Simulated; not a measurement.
# OH2, a composed functional: a self-consistent calculation at fixed positions

Program: an electronic-structure code (development build), plane waves with its own PAW datasets. The system is an isolated atom, molecule or cluster in a periodic box.

## Input

Lengths are in Å, energies in eV and positions fractional. Keys for the starting density, mixing and convergence are left out.

```yaml
crystal:
  lattice:
    - [11.507342, 0.0, 0.0]
    - [0.0, 11.573311, 0.0]
    - [0.0, 0.0, 11.593268]
  atoms:
    - { symbol: O, position: [0.466152862, 0.514985101, 0.537302122] }
    - { symbol: H, position: [0.533847138, 0.463495756, 0.534119218] }
    - { symbol: H, position: [0.468913991, 0.536504244, 0.462697878] }
kpoints:
  mp_grid: { grid: [1, 1, 1], shift: [0, 0, 0] }
magnetization:
  spin_polarized: false
scf:
  occupations: { method: methfessel_paxton, width: 0.0788 }
hamiltonian:
  pseudopotentials: { kind: paw }
  xc:
    exchange: pbe
    correlation: pbe
    exx: { coeff: 0.484, omega: 0.158 }
basis:
  ecutwfc: 420
```

## Result

- Free energy: -598.8762 eV per cell, -199.6254 eV per atom (its zero depends on the PAW datasets)
- Valence electrons: 8
- k-points at the start of the run: 1
- Spin: not polarised

Electrons near each atom are the smooth valence density's integral over a sphere (radii in Å: O 0.95, H 0.66). The spheres may overlap, only waves up to 11 Å⁻¹ are summed, and the values aren't ionic charges.

| Atom | Electrons |
|---|---|
| O 1 | 6.05 |
| H 2 | 1.03 |
| H 3 | 1.26 |

Long-wave Fourier components of the smooth valence density, as its integral over the cell times exp(-iG·r), in electrons:

| h k l | d, Å | Re | Im |
|---|---|---|---|
| 0 0 1 | 11.593 | -7.59 | 1.50 |
| 0 1 0 | 11.573 | -7.73 | 0.61 |
| 1 0 0 | 11.507 | -7.62 | -1.36 |
| 0 1 1 | 8.191 | 7.24 | -2.02 |
| 0 1 -1 | 8.191 | 7.43 | 0.88 |
| 1 0 1 | 8.167 | 7.49 | -0.14 |
| 1 0 -1 | 8.167 | 6.97 | 2.71 |
| 1 1 0 | 8.160 | 7.52 | 0.73 |
| 1 -1 0 | 8.160 | 7.20 | 1.90 |
| 1 1 1 | 6.673 | -7.30 | 0.71 |
| 1 1 -1 | 6.673 | -6.97 | -2.10 |
| 1 -1 1 | 6.673 | -7.18 | -0.44 |
| 1 -1 -1 | 6.673 | -6.51 | -3.15 |
| 0 0 2 | 5.797 | 6.48 | -2.70 |

This state isn't known to be the ground state.
